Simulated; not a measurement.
# Sr2Ti4, HSE06: a self-consistent calculation at fixed positions

Program: an electronic-structure code (development build), plane waves with its own PAW datasets. The cell is a known structure type with other elements put in, at an estimated volume. It was generated, and needn't be a real material.

## Input

Lengths are in Å, energies in eV and positions fractional. Keys for the starting density, mixing and convergence are left out.

```yaml
crystal:
  lattice:
    - [-2.35589611, 3.84268945, 3.85501398]
    - [4.71179321, 0.0, 0.0]
    - [2.35589611, 3.84268945, -3.85501398]
  atoms:
    - { symbol: Sr, position: [0.302, 0.052, 0.198], spin: 0.0 }
    - { symbol: Sr, position: [0.698, 0.948, 0.802], spin: 0.0 }
    - { symbol: Ti, position: [0.274, 0.335, 0.604], spin: 1.0 }
    - { symbol: Ti, position: [0.896, 0.335, 0.226], spin: 1.0 }
    - { symbol: Ti, position: [0.726, 0.665, 0.396], spin: 1.0 }
    - { symbol: Ti, position: [0.104, 0.665, 0.774], spin: 1.0 }
kpoints:
  mp_grid: { grid: [4, 5, 4], shift: [0, 0, 0] }
magnetization:
  spin_polarized: true
scf:
  occupations: { method: cold, width: 0.0329 }
hamiltonian:
  pseudopotentials: { kind: paw }
  xc: hse06
basis:
  ecutwfc: 420
```

## Result

- Free energy: -17084.2783 eV per cell, -2847.3797 eV per atom (its zero depends on the PAW datasets)
- Energy extrapolated to zero smearing: -17084.2783 eV per cell
- Valence electrons: 68
- k-points at the start of the run: 27
- Spin: collinear
- Total spin moment of the cell: about 8.9 μB

Electrons near each atom are the smooth valence density's integral over a sphere (radii in Å: Sr 1.40, Ti 1.40). The spheres may overlap, only waves up to 11 Å⁻¹ are summed, and the values aren't ionic charges. The spin moments are the program's own, from other spheres that don't overlap.

| Atom | Electrons | Spin moment, μB |
|---|---|---|
| Sr 1 | 8.19 | 0.12 |
| Sr 2 | 8.19 | 0.12 |
| Ti 3 | 10.86 | 1.46 |
| Ti 4 | 10.86 | 1.46 |
| Ti 5 | 10.86 | 1.46 |
| Ti 6 | 10.86 | 1.46 |

Long-wave Fourier components of the smooth valence density, as its integral over the cell times exp(-iG·r), in electrons:

| h k l | d, Å | Re | Im |
|---|---|---|---|
| 0 0 1 | 5.443 | -8.19 | 0.00 |
| 1 0 0 | 5.443 | 8.19 | 0.00 |
| 0 1 0 | 4.021 | -6.27 | 0.00 |
| 1 -1 -1 | 4.021 | -6.27 | 0.00 |
| 1 0 -1 | 3.855 | -7.13 | 0.00 |
| 1 0 1 | 3.843 | 12.8 | 0.00 |
| 0 1 -1 | 2.781 | 14.0 | 0.00 |
| 1 1 0 | 2.781 | -14.0 | 0.00 |
| 1 -1 -2 | 2.781 | 14.0 | 0.00 |
| 2 -1 -1 | 2.781 | -14.0 | 0.00 |
| 0 1 2 | 2.778 | -17.8 | 0.00 |
| 1 1 1 | 2.778 | -17.8 | 0.00 |
| 1 -1 1 | 2.778 | -17.8 | 0.00 |
| 2 -1 0 | 2.778 | -17.8 | 0.00 |

This state isn't known to be the ground state.
